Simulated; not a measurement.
# S8Cu2Rb2Pr4, a composed functional +U: a self-consistent calculation at fixed positions

Program: an electronic-structure code (development build), plane waves with its own PAW datasets. The cell is a known structure type with other elements put in, then strained and with its atoms displaced. It was generated, and needn't be a real material.

## Input

Lengths are in Å, energies in eV and positions fractional. Keys for the starting density, mixing and convergence are left out.

```yaml
crystal:
  lattice:
    - [4.040145, 0.035044, -0.011716]
    - [1.960722, -6.71184, -0.223608]
    - [0.04021, -0.441277, -13.78931]
  atoms:
    - { symbol: S, position: [0.527788, 0.118258, 0.74708] }
    - { symbol: S, position: [0.551493, 0.829332, 0.230612] }
    - { symbol: S, position: [0.945813, 0.993729, 0.979223] }
    - { symbol: S, position: [0.015889, 0.979889, 0.506496] }
    - { symbol: S, position: [0.210749, 0.471966, 0.366224] }
    - { symbol: S, position: [0.712181, 0.528217, 0.894603] }
    - { symbol: S, position: [0.706673, 0.523629, 0.612808] }
    - { symbol: S, position: [0.293869, 0.467415, 0.136958] }
    - { symbol: Cu, position: [0.854404, 0.351616, 0.717927] }
    - { symbol: Cu, position: [0.132772, 0.678138, 0.240855] }
    - { symbol: Rb, position: [0.163781, 0.756958, 0.772576] }
    - { symbol: Rb, position: [0.951357, 0.210507, 0.250133] }
    - { symbol: Pr, position: [0.340296, 0.266404, 0.945456] }
    - { symbol: Pr, position: [0.629161, 0.701303, 0.443647] }
    - { symbol: Pr, position: [0.605538, 0.724049, 0.055229] }
    - { symbol: Pr, position: [0.39052, 0.244948, 0.555729] }
kpoints:
  mp_grid: { grid: [5, 3, 2], shift: [0.5, 0.5, 0.5] }
magnetization:
  spin_polarized: false
scf:
  occupations: { method: fermi_dirac }
hamiltonian:
  pseudopotentials: { kind: paw }
  xc: { exchange: pbe, correlation: lda }
  hubbard:
    projectors: all-electron-ortho-atomic
    sites:
      - { species: Cu, l: d, u_eff: 6.44 }
      - { species: Pr, l: f, u_eff: 2.63 }
basis:
  ecutwfc: 420
```

## Result

- Free energy: -55304.8681 eV per cell, -3456.5543 eV per atom (its zero depends on the PAW datasets)
- Energy extrapolated to zero smearing: -55304.8639 eV per cell
- Valence electrons: 156
- k-points at the start of the run: 15
- Spin: not polarised

Electrons near each atom are the smooth valence density's integral over a sphere (radii in Å: S 1.32, Cu 1.40, Rb 1.40, Pr 1.40). The spheres may overlap, only waves up to 11 Å⁻¹ are summed, and the values aren't ionic charges.

| Atom | Electrons |
|---|---|
| S 1 | 5.41 |
| S 2 | 5.60 |
| S 3 | 5.51 |
| S 4 | 5.45 |
| S 5 | 5.60 |
| S 6 | 5.57 |
| S 7 | 6.16 |
| S 8 | 5.64 |
| Cu 9 | 19.19 |
| Cu 10 | 19.31 |
| Rb 11 | 7.53 |
| Rb 12 | 7.54 |
| Pr 13 | 10.43 |
| Pr 14 | 10.45 |
| Pr 15 | 10.56 |
| Pr 16 | 10.44 |

Eigenvalues of the Hubbard occupation matrices (for one spin):

- Cu 9 3d: 0.96 0.98 0.98 0.99 0.99
- Cu 10 3d: 0.97 0.98 0.98 0.99 0.99
- Pr 13 4f: 0.01 0.01 0.02 0.04 0.04 0.05 0.99
- Pr 14 4f: 0.01 0.01 0.01 0.04 0.05 0.06 0.99
- Pr 15 4f: 0.01 0.01 0.02 0.03 0.05 0.07 0.99
- Pr 16 4f: 0.01 0.01 0.02 0.03 0.04 0.05 0.99

Long-wave Fourier components of the smooth valence density, as its integral over the cell times exp(-iG·r), in electrons:

| h k l | d, Å | Re | Im |
|---|---|---|---|
| 0 0 1 | 13.768 | -0.75 | -0.90 |
| 0 0 2 | 6.884 | -15.7 | -7.64 |
| 0 1 0 | 6.718 | -25.7 | 3.06 |
| 0 1 1 | 6.197 | 36.7 | 6.10 |
| 0 1 -1 | 5.890 | -32.5 | 4.67 |
| 0 1 2 | 4.971 | 9.02 | 0.95 |
| 0 1 -2 | 4.660 | 18.4 | -6.00 |
| 0 0 3 | 4.589 | 3.18 | 7.94 |
| 0 1 3 | 3.908 | -1.95 | -10.5 |
| 1 0 0 | 3.888 | 5.63 | -0.37 |
| 1 1 0 | 3.850 | 1.74 | -3.79 |
| 1 0 -1 | 3.753 | 18.5 | -0.28 |
| 1 1 1 | 3.732 | 18.9 | 5.66 |
| 1 0 1 | 3.729 | -22.3 | -7.72 |

This state isn't known to be the ground state.
